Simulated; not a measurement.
# Ge2Zr2S2, PBE: a self-consistent calculation at fixed positions

Program: an electronic-structure code (development build), plane waves with its own PAW datasets. The cell is a known structure type with other elements put in, then strained and with its atoms displaced. It was generated, and needn't be a real material.

## Input

Lengths are in Å, energies in eV and positions fractional. Keys for the starting density, mixing and convergence are left out.

```yaml
crystal:
  lattice:
    - [-0.006329, 3.677173, -0.025765]
    - [3.819052, -0.006329, -0.022675]
    - [1.955667, 1.891448, -7.912247]
  atoms:
    - { symbol: Ge, position: [0.516854, 0.990851, 0.014678] }
    - { symbol: Ge, position: [0.942462, 0.523133, 0.99296] }
    - { symbol: Zr, position: [0.10983, 0.163586, 0.678153] }
    - { symbol: Zr, position: [0.837788, 0.816165, 0.291688] }
    - { symbol: S, position: [0.258003, 0.231608, 0.364326] }
    - { symbol: S, position: [0.735624, 0.760384, 0.580098] }
kpoints:
  mp_grid: { grid: [5, 5, 3], shift: [0.5, 0.0, 0.5] }
magnetization:
  spin_polarized: false
scf:
  occupations: { method: gaussian, width: 0.2601 }
  lower_state_search: "off"
hamiltonian:
  pseudopotentials: { kind: paw }
  xc: pbe
basis:
  ecutwfc: 420
```

## Result

- Free energy: -18766.1218 eV per cell, -3127.6870 eV per atom (its zero depends on the PAW datasets)
- Energy extrapolated to zero smearing: -18766.0826 eV per cell
- Valence electrons: 64
- k-points at the start of the run: 38
- Spin: not polarised

Electrons near each atom are the smooth valence density's integral over a sphere (radii in Å: Ge 1.40, Zr 1.40, S 1.32). The spheres may overlap, only waves up to 11 Å⁻¹ are summed, and the values aren't ionic charges.

| Atom | Electrons |
|---|---|
| Ge 1 | 13.14 |
| Ge 2 | 13.07 |
| Zr 3 | 9.99 |
| Zr 4 | 10.23 |
| S 5 | 5.58 |
| S 6 | 5.66 |

Long-wave Fourier components of the smooth valence density, as its integral over the cell times exp(-iG·r), in electrons:

| h k l | d, Å | Re | Im |
|---|---|---|---|
| 0 0 1 | 7.887 | 10.7 | -2.78 |
| 0 0 2 | 3.943 | 12.0 | -2.66 |
| 0 1 1 | 3.722 | 4.85 | 1.24 |
| 0 1 0 | 3.701 | 7.46 | 2.70 |
| 1 0 1 | 3.592 | 1.99 | 7.23 |
| 1 0 0 | 3.570 | 8.06 | 6.43 |
| 0 1 2 | 3.108 | -5.85 | -1.54 |
| 0 1 -1 | 3.072 | -8.98 | 3.29 |
| 1 0 2 | 3.033 | -6.77 | 4.76 |
| 1 0 -1 | 2.993 | -7.94 | 1.86 |
| 1 -1 0 | 2.653 | -2.79 | -1.91 |
| 1 1 1 | 2.644 | -4.89 | 2.87 |
| 0 0 3 | 2.629 | 27.1 | 2.07 |
| 1 1 2 | 2.521 | -20.4 | -2.20 |

This state isn't known to be the ground state.
